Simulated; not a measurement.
# Nb3CsO10Sr2, PBE: a self-consistent calculation at fixed positions

Program: an electronic-structure code (development build), plane waves with its own PAW datasets. The cell matches entry 1526805 of the Crystallography Open Database, at 1.000 times its volume per atom.

## Input

Lengths are in Å, energies in eV and positions fractional. Keys for the starting density, mixing and convergence are left out.

```yaml
crystal:
  lattice:
    - [3.9077, 0.0, 0.0]
    - [0.0, 3.9077, 0.0]
    - [0.0, 0.0, 15.414]
  atoms:
    - { symbol: Nb, position: [0.0, 0.0, 0.2839], spin: 1.0 }
    - { symbol: Nb, position: [0.0, 0.0, 0.7161], spin: 1.0 }
    - { symbol: Cs, position: [0.5, 0.5, 0.5], spin: 0.0 }
    - { symbol: Nb, position: [0.0, 0.0, 0.0], spin: 1.0 }
    - { symbol: O, position: [0.0, 0.0, 0.128], spin: 0.0 }
    - { symbol: O, position: [0.0, 0.0, 0.872], spin: 0.0 }
    - { symbol: O, position: [0.0, 0.5, 0.0], spin: 0.0 }
    - { symbol: O, position: [0.5, 0.0, 0.0], spin: 0.0 }
    - { symbol: Sr, position: [0.5, 0.5, 0.1445], spin: 0.0 }
    - { symbol: Sr, position: [0.5, 0.5, 0.8555], spin: 0.0 }
    - { symbol: O, position: [0.0, 0.0, 0.39], spin: 0.0 }
    - { symbol: O, position: [0.0, 0.0, 0.61], spin: 0.0 }
    - { symbol: O, position: [0.0, 0.5, 0.258], spin: 0.0 }
    - { symbol: O, position: [0.5, 0.0, 0.258], spin: 0.0 }
    - { symbol: O, position: [0.0, 0.5, 0.742], spin: 0.0 }
    - { symbol: O, position: [0.5, 0.0, 0.742], spin: 0.0 }
kpoints:
  mp_grid: { grid: [5, 5, 2], shift: [0.0, 0.0, 0.0] }
magnetization:
  spin_polarized: true
scf:
  occupations: { method: fermi_dirac }
hamiltonian:
  pseudopotentials: { kind: paw }
  xc: pbe
basis:
  ecutwfc: 420
```

## Result

- Free energy: -32109.5161 eV per cell, -2006.8448 eV per atom (its zero depends on the PAW datasets)
- Energy extrapolated to zero smearing: -32109.5160 eV per cell
- Valence electrons: 128
- k-points at the start of the run: 12
- Spin: collinear, with every site's spin moment under 0.01 μB

Electrons near each atom are the smooth valence density's integral over a sphere (radii in Å: Nb 1.40, Cs 1.40, O 0.95, Sr 1.40). The spheres may overlap, only waves up to 11 Å⁻¹ are summed, and the values aren't ionic charges.

| Atom | Electrons |
|---|---|
| Nb 1 | 12.76 |
| Nb 2 | 12.76 |
| Cs 3 | 6.69 |
| Nb 4 | 12.31 |
| O 5 | 5.72 |
| O 6 | 5.72 |
| O 7 | 5.81 |
| O 8 | 5.81 |
| Sr 9 | 8.05 |
| Sr 10 | 8.05 |
| O 11 | 5.91 |
| O 12 | 5.91 |
| O 13 | 5.79 |
| O 14 | 5.79 |
| O 15 | 5.79 |
| O 16 | 5.79 |

Long-wave Fourier components of the smooth valence density, as its integral over the cell times exp(-iG·r), in electrons:

| h k l | d, Å | Re | Im |
|---|---|---|---|
| 0 0 1 | 15.414 | 20.4 | 0.00 |
| 0 0 2 | 7.707 | -16.0 | 0.00 |
| 0 0 3 | 5.138 | 13.8 | 0.00 |
| 0 1 0 | 3.908 | 29.2 | 0.00 |
| 1 0 0 | 3.908 | 29.2 | 0.00 |
| 0 0 4 | 3.853 | 23.6 | 0.00 |
| 0 1 1 | 3.788 | 1.09 | 0.00 |
| 0 1 -1 | 3.788 | 1.09 | 0.00 |
| 1 0 1 | 3.788 | 1.09 | 0.00 |
| 1 0 -1 | 3.788 | 1.09 | 0.00 |
| 0 1 2 | 3.485 | -6.00 | 0.00 |
| 0 1 -2 | 3.485 | -6.00 | 0.00 |
| 1 0 2 | 3.485 | -6.00 | 0.00 |
| 1 0 -2 | 3.485 | -6.00 | 0.00 |

This state isn't known to be the ground state.
